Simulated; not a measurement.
# SmHo5, RPBE +U: a self-consistent calculation at fixed positions

Program: an electronic-structure code (development build), plane waves with its own PAW datasets. The cell is a known structure type with other elements put in, at an estimated volume. It was generated, and needn't be a real material.

## Input

Lengths are in Å, energies in eV and positions fractional. Keys for the starting density, mixing and convergence are left out.

```yaml
crystal:
  lattice:
    - [6.20104239, 0.0, 0.0]
    - [-3.10052119, 5.37026143, 0.0]
    - [0.0, 0.0, 4.91422148]
  atoms:
    - { symbol: Sm, position: [0.0, 0.0, 0.0] }
    - { symbol: Ho, position: [0.3333, 0.6667, 0.0] }
    - { symbol: Ho, position: [0.6666, 0.3333, 0.0] }
    - { symbol: Ho, position: [0.5, 0.0, 0.5] }
    - { symbol: Ho, position: [0.5, 0.5, 0.5] }
    - { symbol: Ho, position: [0.0, 0.5, 0.5] }
kpoints:
  mp_grid: { grid: [4, 4, 4], shift: [0.0, 0.0, 0.0] }
magnetization:
  spin_polarized: false
scf:
  occupations: { method: gaussian, width: 0.0451 }
hamiltonian:
  pseudopotentials: { kind: paw }
  xc: rpbe
  hubbard:
    projectors: atomic
    sites:
      - { species: Ho, l: f, u: 6.4, j: 0.44 }
      - { species: Sm, l: f, u: 3.79, j: 0.48 }
basis:
  ecutwfc: 420
```

## Result

- Free energy: -64874.7029 eV per cell, -10812.4505 eV per atom (its zero depends on the PAW datasets)
- Energy extrapolated to zero smearing: -64874.6965 eV per cell
- Valence electrons: 121
- k-points at the start of the run: 36 (the crystal's symmetry wasn't imposed)
- Spin: not polarised

Electrons near each atom are the smooth valence density's integral over a sphere (radii in Å: Sm 1.40, Ho 1.40). The spheres may overlap, only waves up to 11 Å⁻¹ are summed, and the values aren't ionic charges.

| Atom | Electrons |
|---|---|
| Sm 1 | 13.71 |
| Ho 2 | 19.19 |
| Ho 3 | 19.19 |
| Ho 4 | 19.21 |
| Ho 5 | 19.20 |
| Ho 6 | 19.20 |

Eigenvalues of the Hubbard occupation matrices (for one spin):

- Sm 1 4f: 0.00 0.00 0.00 0.00 0.91 0.97 0.98
- Ho 2 4f: 0.01 0.25 1.00 1.00 1.00 1.00 1.00
- Ho 3 4f: 0.01 0.25 1.00 1.00 1.00 1.00 1.00
- Ho 4 4f: 0.00 0.28 0.99 1.00 1.00 1.00 1.00
- Ho 5 4f: 0.00 0.27 0.99 1.00 1.00 1.00 1.00
- Ho 6 4f: 0.00 0.27 0.99 1.00 1.00 1.00 1.00

Long-wave Fourier components of the smooth valence density, as its integral over the cell times exp(-iG·r), in electrons:

| h k l | d, Å | Re | Im |
|---|---|---|---|
| 0 1 0 | 5.370 | -22.9 | 0.00 |
| 1 0 0 | 5.370 | -22.9 | -0.01 |
| 1 -1 0 | 5.370 | -22.9 | -0.01 |
| 0 0 1 | 4.914 | -5.10 | 0.00 |
| 0 1 1 | 3.625 | 10.3 | 0.00 |
| 0 1 -1 | 3.625 | 10.3 | 0.00 |
| 1 0 1 | 3.625 | 10.3 | 0.00 |
| 1 0 -1 | 3.625 | 10.3 | 0.00 |
| 1 -1 1 | 3.625 | 10.3 | 0.00 |
| 1 -1 -1 | 3.625 | 10.3 | 0.00 |
| 1 1 0 | 3.100 | 23.0 | 0.01 |
| 1 -2 0 | 3.100 | 23.0 | 0.01 |
| 2 -1 0 | 3.100 | 23.0 | 0.02 |
| 0 2 0 | 2.685 | 32.7 | 0.00 |

This state isn't known to be the ground state.
